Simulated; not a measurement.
# TbSn2ClO4, r2SCAN +U: a self-consistent calculation at fixed positions

Program: an electronic-structure code (development build), plane waves with its own PAW datasets. The cell is a slab in vacuum. It was generated, and needn't be a real material.

## Input

Lengths are in Å, energies in eV and positions fractional. Keys for the starting density, mixing and convergence are left out.

```yaml
crystal:
  lattice:
    - [3.707141, 0.0, 0.0]
    - [0.14544, -8.438362, 0.0]
    - [0.0, 0.0, 19.04104064]
  atoms:
    - { symbol: Tb, position: [0.023775, 0.98039, 0.45307826] }
    - { symbol: Sn, position: [0.554063, 0.698764, 0.54642085] }
    - { symbol: Sn, position: [0.546258, 0.26432, 0.54103356] }
    - { symbol: Cl, position: [0.990074, 0.488876, 0.45518127] }
    - { symbol: O, position: [0.521818, 0.866191, 0.45606662] }
    - { symbol: O, position: [0.00168, 0.832467, 0.55359583] }
    - { symbol: O, position: [0.438256, 0.166445, 0.44640417] }
    - { symbol: O, position: [0.019685, 0.155364, 0.54050295] }
kpoints:
  mp_grid: { grid: [5, 2, 1], shift: [0.5, 0.0, 0.0] }
magnetization:
  spin_polarized: false
scf:
  occupations: { method: fermi_dirac }
hamiltonian:
  pseudopotentials: { kind: paw }
  xc: r2scan
  hubbard:
    projectors: all-electron-ortho-atomic
    sites: [{ species: Tb, l: f, u_eff: 2.53 }]
efield:
  axis: 3
  dipole_correction: true
  amplitude: 0.199
basis:
  ecutwfc: 500
```

## Result

- Free energy: -25387.5058 eV per cell, -3173.4382 eV per atom (its zero depends on the PAW datasets)
- Energy extrapolated to zero smearing: -25387.4491 eV per cell
- Valence electrons: 78
- k-points at the start of the run: 6
- Spin: not polarised

Electrons near each atom are the smooth valence density's integral over a sphere (radii in Å: Tb 1.40, Sn 1.40, Cl 1.28, O 0.95). The spheres may overlap, only waves up to 11 Å⁻¹ are summed, and the values aren't ionic charges.

| Atom | Electrons |
|---|---|
| Tb 1 | 17.10 |
| Sn 2 | 12.08 |
| Sn 3 | 12.32 |
| Cl 4 | 6.15 |
| O 5 | 5.77 |
| O 6 | 5.65 |
| O 7 | 5.66 |
| O 8 | 5.72 |

Eigenvalues of the Hubbard occupation matrices (for one spin):

- Tb 1 4f: 0.01 0.03 0.06 0.99 0.99 0.99 0.99

Long-wave Fourier components of the smooth valence density, as its integral over the cell times exp(-iG·r), in electrons:

| h k l | d, Å | Re | Im |
|---|---|---|---|
| 0 0 1 | 19.041 | -73.8 | -0.10 |
| 0 0 2 | 9.521 | 61.9 | 0.18 |
| 0 1 0 | 8.438 | 18.6 | 0.58 |
| 0 1 1 | 7.715 | -18.4 | -5.12 |
| 0 1 -1 | 7.715 | -16.9 | 4.28 |
| 0 0 3 | 6.347 | -44.8 | -0.19 |
| 0 1 2 | 6.315 | 16.1 | 8.71 |
| 0 1 -2 | 6.315 | 13.7 | -8.78 |
| 0 1 3 | 5.072 | -12.0 | -11.0 |
| 0 1 -3 | 5.072 | -9.62 | 12.3 |
| 0 0 4 | 4.760 | 25.5 | 0.03 |
| 0 2 0 | 4.219 | -7.15 | 0.26 |
| 0 1 4 | 4.146 | 6.48 | 11.7 |
| 0 1 -4 | 4.146 | 5.33 | -14.4 |

This state isn't known to be the ground state.
